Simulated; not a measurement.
# Y, a composed functional: a self-consistent calculation at fixed positions

Program: an electronic-structure code (development build), plane waves with its own PAW datasets. The system is an isolated atom, molecule or cluster in a periodic box.

## Input

Lengths are in Å, energies in eV and positions fractional. Keys for the starting density, mixing and convergence are left out.

```yaml
crystal:
  lattice:
    - [7.708529, 0.0, 0.0]
    - [0.0, 7.887511, 0.0]
    - [0.0, 0.0, 7.703805]
  atoms:
    - { symbol: "Y", position: [0.5, 0.5, 0.5], spin: 1.0 }
kpoints:
  mp_grid: { grid: [1, 1, 1], shift: [0, 0, 0] }
magnetization:
  spin_polarized: true
scf:
  occupations: { method: fermi_dirac }
hamiltonian:
  pseudopotentials: { kind: paw }
  xc:
    exchange: hjs_pbesol
    correlation: pbesol
    exx: { coeff: 0.216, omega: 0.256 }
basis:
  ecutwfc: 420
```

## Result

- Free energy: -3806.0220 eV per cell, -3806.0220 eV per atom (its zero depends on the PAW datasets)
- Energy extrapolated to zero smearing: -3806.0210 eV per cell
- Valence electrons: 11
- k-points at the start of the run: 1
- Spin: collinear
- Total spin moment of the cell: about 1.0 μB

Electrons near each atom are the smooth valence density's integral over a sphere (radii in Å: Y 1.40). The spheres may overlap, only waves up to 11 Å⁻¹ are summed, and the values aren't ionic charges. The spin moments are the program's own, from other spheres that don't overlap.

| Atom | Electrons | Spin moment, μB |
|---|---|---|
| Y 1 | 8.69 | 0.99 |

Long-wave Fourier components of the smooth valence density, as its integral over the cell times exp(-iG·r), in electrons:

| h k l | d, Å | Re | Im |
|---|---|---|---|
| 0 1 0 | 7.888 | -9.37 | 0.00 |
| 1 0 0 | 7.708 | -9.30 | 0.00 |
| 0 0 1 | 7.704 | -9.34 | 0.00 |
| 1 1 0 | 5.513 | 8.13 | 0.00 |
| 1 -1 0 | 5.513 | 8.13 | 0.00 |
| 0 1 1 | 5.511 | 8.20 | 0.00 |
| 0 1 -1 | 5.511 | 8.20 | 0.00 |
| 1 0 1 | 5.449 | 8.15 | 0.00 |
| 1 0 -1 | 5.449 | 8.15 | 0.00 |
| 1 1 1 | 4.483 | -7.26 | 0.00 |
| 1 1 -1 | 4.483 | -7.26 | 0.00 |
| 1 -1 1 | 4.483 | -7.26 | 0.00 |
| 1 -1 -1 | 4.483 | -7.26 | 0.00 |
| 0 2 0 | 3.944 | 6.74 | 0.00 |

This state isn't known to be the ground state.
